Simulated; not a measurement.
# K6Sn6Mg, PBE: a self-consistent calculation at fixed positions

Program: an electronic-structure code (development build), plane waves with its own PAW datasets. The cell is a known structure type with other elements put in, at an estimated volume. It was generated, and needn't be a real material.

## Input

Lengths are in Å, energies in eV and positions fractional. Keys for the starting density, mixing and convergence are left out.

```yaml
crystal:
  lattice:
    - [3.278259, 5.67811, 0.0]
    - [-3.278259, 5.67811, 0.0]
    - [0.0, 0.0, 10.409943]
  atoms:
    - { symbol: K, position: [0.5, 0.5, 0.2496] }
    - { symbol: K, position: [0.5, 0.0, 0.2496] }
    - { symbol: K, position: [0.0, 0.5, 0.2496] }
    - { symbol: K, position: [0.0, 0.5, 0.7504] }
    - { symbol: K, position: [0.5, 0.0, 0.7504] }
    - { symbol: K, position: [0.5, 0.5, 0.7504] }
    - { symbol: Sn, position: [0.3333, 0.3334, 0.0] }
    - { symbol: Sn, position: [0.6666, 0.6667, 0.0] }
    - { symbol: Mg, position: [0.0, 0.0, 0.0] }
    - { symbol: Sn, position: [0.0, 0.0, 0.3408] }
    - { symbol: Sn, position: [0.0, 0.0, 0.6592] }
    - { symbol: Sn, position: [0.3333, 0.3334, 0.5] }
    - { symbol: Sn, position: [0.6666, 0.6667, 0.5] }
kpoints:
  mp_grid: { grid: [3, 3, 2], shift: [0.0, 0.0, 0.0] }
magnetization:
  spin_polarized: false
scf:
  occupations: { method: fermi_dirac, width: 0.0126 }
  lower_state_search: "off"
hamiltonian:
  pseudopotentials: { kind: paw }
  xc: pbe
basis:
  ecutwfc: 420
```

## Result

- Free energy: -47289.3052 eV per cell, -3637.6389 eV per atom (its zero depends on the PAW datasets)
- Energy extrapolated to zero smearing: -47289.2995 eV per cell
- Valence electrons: 148
- k-points at the start of the run: 8
- Spin: not polarised

Electrons near each atom are the smooth valence density's integral over a sphere (radii in Å: K 1.40, Sn 1.40, Mg 1.40). The spheres may overlap, only waves up to 11 Å⁻¹ are summed, and the values aren't ionic charges.

| Atom | Electrons |
|---|---|
| K 1 | 7.98 |
| K 2 | 7.98 |
| K 3 | 7.98 |
| K 4 | 7.98 |
| K 5 | 7.98 |
| K 6 | 7.98 |
| Sn 7 | 12.21 |
| Sn 8 | 12.21 |
| Mg 9 | 8.60 |
| Sn 10 | 12.11 |
| Sn 11 | 12.11 |
| Sn 12 | 12.16 |
| Sn 13 | 12.16 |

Long-wave Fourier components of the smooth valence density, as its integral over the cell times exp(-iG·r), in electrons:

| h k l | d, Å | Re | Im |
|---|---|---|---|
| 0 0 1 | 10.410 | -4.56 | 0.00 |
| 0 1 0 | 5.678 | -6.05 | 0.01 |
| 1 0 0 | 5.678 | -6.05 | -0.01 |
| 1 1 0 | 5.678 | -6.04 | 0.00 |
| 0 0 2 | 5.205 | 2.25 | 0.00 |
| 0 1 1 | 4.985 | -3.75 | 0.00 |
| 0 1 -1 | 4.985 | -3.75 | 0.00 |
| 1 0 1 | 4.985 | -3.75 | 0.00 |
| 1 0 -1 | 4.985 | -3.75 | 0.00 |
| 1 1 1 | 4.985 | -3.75 | 0.00 |
| 1 1 -1 | 4.985 | -3.75 | 0.00 |
| 0 1 2 | 3.837 | -7.77 | 0.01 |
| 0 1 -2 | 3.837 | -7.77 | 0.01 |
| 1 0 2 | 3.837 | -7.77 | -0.01 |

This state isn't known to be the ground state.
